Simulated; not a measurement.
# Ba4Te4Se4Ge2, PBE: a self-consistent calculation at fixed positions

Program: an electronic-structure code (development build), plane waves with its own PAW datasets. The cell is a slab in vacuum. It was generated, and needn't be a real material.

## Input

Lengths are in Å, energies in eV and positions fractional. Keys for the starting density, mixing and convergence are left out.

```yaml
crystal:
  lattice:
    - [7.410351, 0.0, 0.0]
    - [-2.967201, -8.881335, 0.0]
    - [0.0, 0.0, 14.565247]
  atoms:
    - { symbol: Ba, position: [0.19795, 0.065444, 0.19576] }
    - { symbol: Ba, position: [0.746986, 0.948204, 0.444797] }
    - { symbol: Te, position: [0.612156, 0.415242, 0.1807] }
    - { symbol: Te, position: [0.352833, 0.572907, 0.416026] }
    - { symbol: Se, position: [0.995748, 0.22413, 0.280293] }
    - { symbol: Se, position: [0.976445, 0.795322, 0.052851] }
    - { symbol: Se, position: [0.013099, 0.766694, 0.303726] }
    - { symbol: Se, position: [0.010586, 0.24253, 0.070844] }
    - { symbol: Ge, position: [0.825308, 0.740869, 0.202323] }
    - { symbol: Ge, position: [0.185161, 0.294488, 0.443277] }
    - { symbol: Ba, position: [0.173796, 0.552099, 0.190306] }
    - { symbol: Ba, position: [0.756095, 0.459498, 0.425148] }
    - { symbol: Te, position: [0.589788, 0.859657, 0.170972] }
    - { symbol: Te, position: [0.364339, 0.129443, 0.445751] }
kpoints:
  mp_grid: { grid: [3, 2, 1], shift: [0.0, 0.5, 0.0] }
magnetization:
  spin_polarized: false
scf:
  occupations: { method: fermi_dirac }
  lower_state_search: "off"
hamiltonian:
  pseudopotentials: { kind: paw }
  xc: pbe
basis:
  ecutwfc: 420
```

## Result

- Free energy: -82192.4684 eV per cell, -5870.8906 eV per atom (its zero depends on the PAW datasets)
- Energy extrapolated to zero smearing: -82192.3176 eV per cell
- Valence electrons: 196
- k-points at the start of the run: 3
- Spin: not polarised

Electrons near each atom are the smooth valence density's integral over a sphere (radii in Å: Ba 1.40, Te 1.40, Se 1.40, Ge 1.40). The spheres may overlap, only waves up to 11 Å⁻¹ are summed, and the values aren't ionic charges.

| Atom | Electrons |
|---|---|
| Ba 1 | 7.46 |
| Ba 2 | 7.27 |
| Te 3 | 14.02 |
| Te 4 | 14.17 |
| Se 5 | 15.00 |
| Se 6 | 14.91 |
| Se 7 | 15.50 |
| Se 8 | 14.77 |
| Ge 9 | 13.60 |
| Ge 10 | 13.00 |
| Ba 11 | 7.37 |
| Ba 12 | 7.31 |
| Te 13 | 14.17 |
| Te 14 | 14.24 |

Long-wave Fourier components of the smooth valence density, as its integral over the cell times exp(-iG·r), in electrons:

| h k l | d, Å | Re | Im |
|---|---|---|---|
| 0 0 1 | 14.565 | -12.2 | -126 |
| 0 1 0 | 8.881 | -2.42 | -0.66 |
| 0 1 1 | 7.583 | 15.2 | 23.5 |
| 0 1 -1 | 7.583 | -0.67 | 15.5 |
| 0 0 2 | 7.283 | -5.43 | -4.94 |
| 1 0 0 | 7.029 | 35.1 | -4.41 |
| 1 -1 0 | 6.627 | 37.5 | 2.89 |
| 1 0 1 | 6.330 | 29.3 | 0.50 |
| 1 0 -1 | 6.330 | 19.1 | 49.1 |
| 1 -1 1 | 6.032 | -1.54 | -27.1 |
| 1 -1 -1 | 6.032 | -2.29 | 17.8 |
| 0 1 2 | 5.631 | 15.8 | -26.8 |
| 0 1 -2 | 5.631 | -9.32 | -13.3 |
| 1 0 2 | 5.057 | 17.6 | -24.1 |

This state isn't known to be the ground state.
